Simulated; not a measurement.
# In6S8, r2SCAN: a self-consistent calculation at fixed positions

Program: an electronic-structure code (development build), plane waves with its own PAW datasets. The cell matches entry 1538057 of the Crystallography Open Database, at 0.987 times its volume per atom.

## Input

Lengths are in Å, energies in eV and positions fractional. Keys for the starting density, mixing and convergence are left out.

```yaml
crystal:
  lattice:
    - [0.0, 5.33814461, 5.33814461]
    - [5.33814461, 0.0, 5.33814461]
    - [5.33814461, 5.33814461, 0.0]
  atoms:
    - { symbol: In, position: [0.0, 0.0, 0.0] }
    - { symbol: In, position: [0.25, 0.25, 0.25] }
    - { symbol: In, position: [0.625, 0.625, 0.625] }
    - { symbol: In, position: [0.125, 0.625, 0.625] }
    - { symbol: In, position: [0.625, 0.625, 0.125] }
    - { symbol: In, position: [0.625, 0.125, 0.625] }
    - { symbol: S, position: [0.386, 0.386, 0.386] }
    - { symbol: S, position: [0.408, 0.864, 0.864] }
    - { symbol: S, position: [0.386, 0.386, 0.842] }
    - { symbol: S, position: [0.864, 0.408, 0.864] }
    - { symbol: S, position: [0.842, 0.386, 0.386] }
    - { symbol: S, position: [0.864, 0.864, 0.864] }
    - { symbol: S, position: [0.386, 0.842, 0.386] }
    - { symbol: S, position: [0.864, 0.864, 0.408] }
kpoints:
  mp_grid: { grid: [3, 3, 3], shift: [0.0, 0.0, 0.0] }
magnetization:
  spin_polarized: false
scf:
  occupations: { method: fermi_dirac }
  lower_state_search: "off"
hamiltonian:
  pseudopotentials: { kind: paw }
  xc: r2scan
basis:
  ecutwfc: 500
```

## Result

- Free energy: -40925.9240 eV per cell, -2923.2803 eV per atom (its zero depends on the PAW datasets)
- Energy extrapolated to zero smearing: -40925.8466 eV per cell
- Valence electrons: 126
- k-points at the start of the run: 4
- Spin: not polarised

Electrons near each atom are the smooth valence density's integral over a sphere (radii in Å: In 1.40, S 1.32). The spheres may overlap, only waves up to 11 Å⁻¹ are summed, and the values aren't ionic charges.

| Atom | Electrons |
|---|---|
| In 1 | 11.50 |
| In 2 | 11.50 |
| In 3 | 11.54 |
| In 4 | 11.54 |
| In 5 | 11.54 |
| In 6 | 11.54 |
| S 7 | 5.46 |
| S 8 | 5.46 |
| S 9 | 5.46 |
| S 10 | 5.46 |
| S 11 | 5.46 |
| S 12 | 5.46 |
| S 13 | 5.46 |
| S 14 | 5.46 |

Long-wave Fourier components of the smooth valence density, as its integral over the cell times exp(-iG·r), in electrons:

| h k l | d, Å | Re | Im |
|---|---|---|---|
| 0 0 1 | 6.164 | -7.49 | 7.49 |
| 0 1 0 | 6.164 | -7.49 | 7.49 |
| 1 0 0 | 6.164 | -7.49 | 7.49 |
| 1 1 1 | 6.164 | -7.49 | -7.49 |
| 0 1 -1 | 3.775 | 18.3 | 0.00 |
| 1 0 -1 | 3.775 | 18.3 | 0.00 |
| 1 1 2 | 3.775 | 18.3 | 0.00 |
| 1 2 1 | 3.775 | 18.3 | 0.00 |
| 1 -1 0 | 3.775 | 18.3 | 0.00 |
| 2 1 1 | 3.775 | 18.3 | 0.00 |
| 1 2 2 | 3.219 | 18.7 | -18.7 |
| 2 1 2 | 3.219 | 18.7 | -18.7 |
| 0 1 2 | 3.219 | 18.7 | 18.7 |
| 0 2 1 | 3.219 | 18.7 | 18.7 |

This state isn't known to be the ground state.
